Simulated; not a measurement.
# Sr2F12Pb2, a composed functional: a self-consistent calculation at fixed positions

Program: an electronic-structure code (development build), plane waves with its own PAW datasets. The cell matches entry 1537424 of the Crystallography Open Database, at 1.002 times its volume per atom.

## Input

Lengths are in Å, energies in eV and positions fractional. Keys for the starting density, mixing and convergence are left out.

```yaml
crystal:
  lattice:
    - [5.213786, 0.0, 0.0]
    - [0.0, 5.213786, 0.0]
    - [0.0, 0.0, 8.966511]
  atoms:
    - { symbol: Sr, position: [0.0, 0.0, 0.0] }
    - { symbol: Sr, position: [0.0, 0.0, 0.5] }
    - { symbol: F, position: [0.196, 0.196, 0.25] }
    - { symbol: F, position: [0.804, 0.196, 0.75] }
    - { symbol: F, position: [0.804, 0.804, 0.25] }
    - { symbol: F, position: [0.196, 0.804, 0.75] }
    - { symbol: F, position: [0.804, 0.804, 0.75] }
    - { symbol: F, position: [0.196, 0.804, 0.25] }
    - { symbol: F, position: [0.196, 0.196, 0.75] }
    - { symbol: F, position: [0.804, 0.196, 0.25] }
    - { symbol: F, position: [0.0, 0.5, 0.5] }
    - { symbol: F, position: [0.5, 0.0, 0.0] }
    - { symbol: F, position: [0.5, 0.5, 0.0] }
    - { symbol: F, position: [0.5, 0.5, 0.5] }
    - { symbol: Pb, position: [0.5, 0.5, 0.25] }
    - { symbol: Pb, position: [0.5, 0.5, 0.75] }
kpoints:
  mp_grid: { grid: [4, 4, 2], shift: [0.0, 0.0, 0.5] }
magnetization:
  spin_polarized: false
scf:
  occupations: { method: fermi_dirac, width: 0.0101 }
  lower_state_search: "off"
hamiltonian:
  pseudopotentials: { kind: paw }
  xc: { exchange: { pbe: 0.82, rpbe: 0.18 }, correlation: pbesol }
basis:
  ecutwfc: 420
```

## Result

- Free energy: -40681.3413 eV per cell, -2542.5838 eV per atom (its zero depends on the PAW datasets)
- Energy extrapolated to zero smearing: -40681.3385 eV per cell
- Valence electrons: 132
- k-points at the start of the run: 6
- Spin: not polarised

Electrons near each atom are the smooth valence density's integral over a sphere (radii in Å: Sr 1.40, F 0.96, Pb 1.40). The spheres may overlap, only waves up to 11 Å⁻¹ are summed, and the values aren't ionic charges.

| Atom | Electrons |
|---|---|
| Sr 1 | 7.95 |
| Sr 2 | 7.95 |
| F 3 | 6.65 |
| F 4 | 6.65 |
| F 5 | 6.65 |
| F 6 | 6.65 |
| F 7 | 6.65 |
| F 8 | 6.65 |
| F 9 | 6.65 |
| F 10 | 6.65 |
| F 11 | 6.64 |
| F 12 | 6.64 |
| F 13 | 6.67 |
| F 14 | 6.67 |
| Pb 15 | 11.78 |
| Pb 16 | 11.78 |

Long-wave Fourier components of the smooth valence density, as the integral over the cell of the density times exp(-iG·r), in electrons:

| h k l | d, Å | Re | Im |
|---|---|---|---|
| 0 1 0 | 5.214 | -2.70 | 0.00 |
| 1 0 0 | 5.214 | -2.70 | 0.00 |
| 0 1 1 | 4.507 | 13.2 | 0.00 |
| 0 1 -1 | 4.507 | 13.2 | 0.00 |
| 1 0 1 | 4.507 | -13.2 | 0.00 |
| 1 0 -1 | 4.507 | -13.2 | 0.00 |
| 0 0 2 | 4.483 | -32.0 | 0.00 |
| 1 1 0 | 3.687 | 33.9 | 0.00 |
| 1 -1 0 | 3.687 | 33.9 | 0.00 |
| 0 1 2 | 3.399 | 0.14 | 0.00 |
| 0 1 -2 | 3.399 | 0.14 | 0.00 |
| 1 0 2 | 3.399 | 0.14 | 0.00 |
| 1 0 -2 | 3.399 | 0.14 | 0.00 |
| 1 1 2 | 2.848 | -9.82 | 0.00 |

This state isn't known to be the ground state.
